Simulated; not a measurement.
# P3Cu3La3, HSE06: a self-consistent calculation at fixed positions

Program: an electronic-structure code (development build), plane waves with its own PAW datasets. The cell is a known structure type with other elements put in, at an estimated volume. It was generated, and needn't be a real material.

## Input

Lengths are in Å, energies in eV and positions fractional. Keys for the starting density, mixing and convergence are left out.

```yaml
crystal:
  lattice:
    - [7.153427, 0.0, 0.0]
    - [-3.576713, 6.195051, 0.0]
    - [0.0, 0.0, 4.23824]
  atoms:
    - { symbol: P, position: [0.3333, 0.6667, 0.0] }
    - { symbol: P, position: [0.6667, 0.3333, 0.0] }
    - { symbol: Cu, position: [0.2505, 0.0, 0.0] }
    - { symbol: Cu, position: [0.7495, 0.7495, 0.0] }
    - { symbol: Cu, position: [0.0, 0.2505, 0.0] }
    - { symbol: La, position: [0.5871, 0.0, 0.5] }
    - { symbol: La, position: [0.4129, 0.4129, 0.5] }
    - { symbol: La, position: [0.0, 0.5871, 0.5] }
    - { symbol: P, position: [0.0, 0.0, 0.5] }
kpoints:
  mp_grid: { grid: [2, 2, 3], shift: [0, 0, 0] }
magnetization:
  spin_polarized: false
scf:
  occupations: { method: fermi_dirac, width: 0.0252 }
hamiltonian:
  pseudopotentials: { kind: paw }
  xc: hse06
basis:
  ecutwfc: 420
```

## Result

The hybrid ran on the mesh above. Its free energy and density were then corrected to a 3×3×4 mesh, by adding the change that a PBE run showed between the two meshes.

- Free energy: -40911.6690 eV per cell, -4545.7410 eV per atom (its zero depends on the PAW datasets)
- Valence electrons: 105
- k-points at the start of the run: 6
- Spin: not polarised

Electrons near each atom are the smooth valence density's integral over a sphere (radii in Å: P 1.39, Cu 1.40, La 1.40). The spheres may overlap, only waves up to 11 Å⁻¹ are summed, and the values aren't ionic charges.

| Atom | Electrons |
|---|---|
| P 1 | 4.52 |
| P 2 | 4.52 |
| Cu 3 | 18.36 |
| Cu 4 | 18.35 |
| Cu 5 | 18.36 |
| La 6 | 8.23 |
| La 7 | 8.23 |
| La 8 | 8.23 |
| P 9 | 4.39 |

Long-wave Fourier components of the smooth valence density, as its integral over the cell times exp(-iG·r), in electrons:

| h k l | d, Å | Re | Im |
|---|---|---|---|
| 1 0 0 | 6.195 | 11.6 | 0.00 |
| 0 1 0 | 6.195 | 11.6 | 0.00 |
| 1 -1 0 | 6.195 | 11.6 | 0.00 |
| 0 0 1 | 4.238 | 33.7 | 0.00 |
| 1 1 0 | 3.577 | -14.7 | -21.4 |
| 2 -1 0 | 3.577 | -14.7 | 21.4 |
| 1 -2 0 | 3.577 | -14.7 | -21.4 |
| 1 0 1 | 3.498 | 14.2 | 0.00 |
| 1 0 -1 | 3.498 | 14.2 | 0.00 |
| 0 1 1 | 3.498 | 14.2 | 0.00 |
| 0 1 -1 | 3.498 | 14.2 | 0.00 |
| 1 -1 1 | 3.498 | 14.2 | 0.00 |
| 1 -1 -1 | 3.498 | 14.2 | 0.00 |
| 2 0 0 | 3.098 | -6.87 | 0.00 |

This state isn't known to be the ground state.
